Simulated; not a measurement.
# Ce2Pt6, PBE: a self-consistent calculation at fixed positions

Program: an electronic-structure code (development build), plane waves with its own PAW datasets. The cell matches entry 2310309 of the Crystallography Open Database, at 1.040 times its volume per atom.

## Input

Lengths are in Å, energies in eV and positions fractional. Keys for the starting density, mixing and convergence are left out.

```yaml
crystal:
  lattice:
    - [4.21750017, 4.21750017, 0.0]
    - [0.0, 4.21750017, 4.21750017]
    - [4.21750017, 0.0, 4.21750017]
  atoms:
    - { symbol: Ce, position: [0.0, 0.0, 0.0] }
    - { symbol: Ce, position: [0.5, 0.5, 0.5] }
    - { symbol: Pt, position: [0.0, 0.5, 0.0] }
    - { symbol: Pt, position: [0.5, 0.0, 0.5] }
    - { symbol: Pt, position: [0.0, 0.0, 0.5] }
    - { symbol: Pt, position: [0.5, 0.5, 0.0] }
    - { symbol: Pt, position: [0.0, 0.5, 0.5] }
    - { symbol: Pt, position: [0.5, 0.0, 0.0] }
kpoints:
  mp_grid: { grid: [4, 4, 4], shift: [0.0, 0.0, 0.0] }
magnetization:
  spin_polarized: true
scf:
  occupations: { method: tetrahedron }
hamiltonian:
  pseudopotentials: { kind: paw }
  xc: pbe
basis:
  ecutwfc: 420
```

## Result

- Free energy: -88296.8464 eV per cell, -11037.1058 eV per atom (its zero depends on the PAW datasets)
- Valence electrons: 132
- k-points at the start of the run: 36 (the crystal's symmetry wasn't imposed)
- Spin: collinear
- Total spin moment of the cell: about 0.0 μB

Electrons near each atom are the smooth valence density's integral over a sphere (radii in Å: Ce 1.40, Pt 1.40). The spheres may overlap, only waves up to 11 Å⁻¹ are summed, and the values aren't ionic charges. The spin moments are the program's own, from other spheres that don't overlap.

| Atom | Electrons | Spin moment, μB |
|---|---|---|
| Ce 1 | 9.47 | -0.03 |
| Ce 2 | 9.47 | 0.03 |
| Pt 3 | 16.92 | 0.00 |
| Pt 4 | 16.92 | 0.00 |
| Pt 5 | 16.92 | 0.00 |
| Pt 6 | 16.92 | 0.00 |
| Pt 7 | 16.92 | 0.00 |
| Pt 8 | 16.92 | 0.00 |

Long-wave Fourier components of the smooth valence density, as its integral over the cell times exp(-iG·r), in electrons:

| h k l | d, Å | Re | Im |
|---|---|---|---|
| 0 1 1 | 4.218 | -13.3 | 0.00 |
| 1 0 1 | 4.218 | -13.3 | 0.00 |
| 1 1 0 | 4.218 | -13.3 | 0.00 |
| 0 1 -1 | 2.982 | -12.6 | 0.00 |
| 1 0 -1 | 2.982 | -12.6 | 0.00 |
| 1 1 2 | 2.982 | -12.6 | 0.00 |
| 1 -1 0 | 2.982 | -12.6 | 0.00 |
| 1 2 1 | 2.982 | -12.6 | 0.00 |
| 2 1 1 | 2.982 | -12.6 | 0.00 |
| 0 0 2 | 2.435 | 57.2 | 0.00 |
| 0 2 0 | 2.435 | 57.2 | 0.00 |
| 2 0 0 | 2.435 | 57.2 | 0.00 |
| 2 2 2 | 2.435 | 57.2 | 0.00 |
| 0 2 2 | 2.109 | 45.4 | 0.00 |

This state isn't known to be the ground state. An open f shell has many self-consistent states, and a run often ends in a higher one.
